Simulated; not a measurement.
# B4Np2, PBE: a self-consistent calculation at fixed positions

Program: an electronic-structure code (development build), plane waves with its own PAW datasets. The cell matches entry 4027827 of the Crystallography Open Database, at 1.046 times its volume per atom.

## Input

Lengths are in Å, energies in eV and positions fractional. Keys for the starting density, mixing and convergence are left out.

```yaml
crystal:
  lattice:
    - [3.212802, 5.564738, 0.0]
    - [-1.606401, 2.782369, 0.0]
    - [0.0, 0.0, 4.035037]
  atoms:
    - { symbol: B, position: [0.16665, 0.3334, 0.5] }
    - { symbol: B, position: [0.66665, 0.3334, 0.5] }
    - { symbol: B, position: [0.3333, 0.6667, 0.5] }
    - { symbol: B, position: [0.8333, 0.6667, 0.5] }
    - { symbol: Np, position: [0.0, 0.0, 0.0], spin: 3.0 }
    - { symbol: Np, position: [0.5, 0.0, 0.0], spin: -3.0 }
kpoints:
  mp_grid: { grid: [3, 6, 5], shift: [0.0, 0.0, 0.0] }
magnetization:
  spin_polarized: true
scf:
  occupations: { method: fermi_dirac }
hamiltonian:
  pseudopotentials: { kind: paw }
  xc: pbe
basis:
  ecutwfc: 420
```

## Result

- Free energy: -29755.4211 eV per cell, -4959.2368 eV per atom (its zero depends on the PAW datasets)
- Energy extrapolated to zero smearing: -29755.2862 eV per cell
- Valence electrons: 42
- k-points at the start of the run: 30
- Spin: collinear
- Total spin moment of the cell: about 0.0 μB

Electrons near each atom are the smooth valence density's integral over a sphere (radii in Å: B 1.15, Np 1.40). The spheres may overlap, only waves up to 11 Å⁻¹ are summed, and the values aren't ionic charges. The spin moments are the program's own, from other spheres that don't overlap.

| Atom | Electrons | Spin moment, μB |
|---|---|---|
| B 1 | 3.07 | -0.02 |
| B 2 | 3.07 | 0.02 |
| B 3 | 3.07 | 0.02 |
| B 4 | 3.07 | -0.02 |
| Np 5 | 12.30 | 2.54 |
| Np 6 | 12.30 | -2.54 |

Long-wave Fourier components of the smooth valence density, as the integral over the cell of the density times exp(-iG·r), in electrons:

| h k l | d, Å | Re | Im |
|---|---|---|---|
| 0 0 1 | 4.035 | 10.5 | 0.00 |
| 2 1 0 | 2.782 | 8.93 | 0.00 |
| 0 1 0 | 2.782 | 8.93 | 0.00 |
| 2 0 0 | 2.782 | 8.92 | 0.00 |
| 2 1 1 | 2.291 | 9.43 | 0.00 |
| 2 1 -1 | 2.291 | 9.43 | 0.00 |
| 0 1 1 | 2.291 | 9.43 | 0.00 |
| 0 1 -1 | 2.291 | 9.43 | 0.00 |
| 2 0 1 | 2.291 | 9.42 | 0.00 |
| 2 0 -1 | 2.291 | 9.42 | 0.00 |
| 0 0 2 | 2.018 | 7.76 | 0.00 |
| 2 1 2 | 1.633 | 2.40 | 0.00 |
| 2 1 -2 | 1.633 | 2.40 | 0.00 |
| 0 1 2 | 1.633 | 2.40 | 0.00 |

This state isn't known to be the ground state. An open f shell has many self-consistent states, and a run often ends in a higher one.
